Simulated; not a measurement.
# Si4Dy2Ir4, r2SCAN: a self-consistent calculation at fixed positions

Program: an electronic-structure code (development build), plane waves with its own PAW datasets. The cell is strained, with displaced atoms. It was generated, and needn't be a real material.

## Input

Lengths are in Å, energies in eV and positions fractional. Keys for the starting density, mixing and convergence are left out.

```yaml
crystal:
  lattice:
    - [-2.068089, 6.216724, 5.05456]
    - [4.153876, 0.006534, -0.000777]
    - [2.081157, 2.094888, -5.076965]
  atoms:
    - { symbol: Si, position: [0.190788, 0.354559, 0.455377] }
    - { symbol: Si, position: [0.648821, 0.385975, 0.910203] }
    - { symbol: Si, position: [0.284924, 0.649018, 0.05721] }
    - { symbol: Si, position: [0.804009, 0.641308, 0.576951] }
    - { symbol: Dy, position: [0.020806, 0.965111, 0.01257], spin: 5.0 }
    - { symbol: Dy, position: [0.524644, 0.016178, 0.500867], spin: 5.0 }
    - { symbol: Ir, position: [0.375476, 0.20885, 0.900385], spin: 1.0 }
    - { symbol: Ir, position: [0.893287, 0.271977, 0.371808], spin: 1.0 }
    - { symbol: Ir, position: [0.089256, 0.75275, 0.569399], spin: 1.0 }
    - { symbol: Ir, position: [0.630276, 0.757108, 0.112689], spin: 1.0 }
kpoints:
  mp_grid: { grid: [3, 5, 4], shift: [0.5, 0.0, 0.0] }
magnetization:
  spin_polarized: true
scf:
  occupations: { method: fermi_dirac }
hamiltonian:
  pseudopotentials: { kind: paw }
  xc: r2scan
basis:
  ecutwfc: 500
```

## Result

- Free energy: -71595.8488 eV per cell, -7159.5849 eV per atom (its zero depends on the PAW datasets)
- Energy extrapolated to zero smearing: -71595.7386 eV per cell
- Valence electrons: 124
- k-points at the start of the run: 31
- Spin: collinear
- Total spin moment of the cell: about 9.6 μB

Electrons near each atom are the smooth valence density's integral over a sphere (radii in Å: Si 1.40, Dy 1.40, Ir 1.40). The spheres may overlap, only waves up to 11 Å⁻¹ are summed, and the values aren't ionic charges. The spin moments are the program's own, from other spheres that don't overlap.

| Atom | Electrons | Spin moment, μB |
|---|---|---|
| Si 1 | 4.06 | 0.00 |
| Si 2 | 4.16 | -0.01 |
| Si 3 | 3.79 | 0.00 |
| Si 4 | 3.84 | -0.01 |
| Dy 5 | 17.80 | 4.76 |
| Dy 6 | 17.75 | 4.73 |
| Ir 7 | 16.36 | 0.01 |
| Ir 8 | 16.21 | 0.00 |
| Ir 9 | 16.34 | 0.00 |
| Ir 10 | 16.13 | 0.01 |

Long-wave Fourier components of the smooth valence density, as its integral over the cell times exp(-iG·r), in electrons:

| h k l | d, Å | Re | Im |
|---|---|---|---|
| 1 0 0 | 7.676 | 3.40 | 1.72 |
| 0 0 1 | 5.259 | -0.62 | -5.44 |
| 1 0 -1 | 5.071 | -22.4 | -0.26 |
| 1 0 1 | 3.853 | 13.2 | -7.89 |
| 1 -1 -1 | 3.844 | 23.9 | -5.59 |
| 0 1 0 | 3.844 | 26.3 | 2.50 |
| 2 0 0 | 3.838 | 30.4 | -8.46 |
| 0 1 1 | 3.661 | 4.72 | 3.26 |
| 1 -1 0 | 3.652 | -0.81 | -8.32 |
| 2 0 -1 | 3.638 | -4.62 | 2.67 |
| 1 1 0 | 3.256 | -5.80 | 2.90 |
| 2 -1 -1 | 3.250 | -2.58 | -0.20 |
| 1 1 1 | 2.942 | -9.17 | -6.71 |
| 2 -1 0 | 2.933 | -11.0 | -7.84 |

This state isn't known to be the ground state. An open f shell has many self-consistent states, and a run often ends in a higher one.
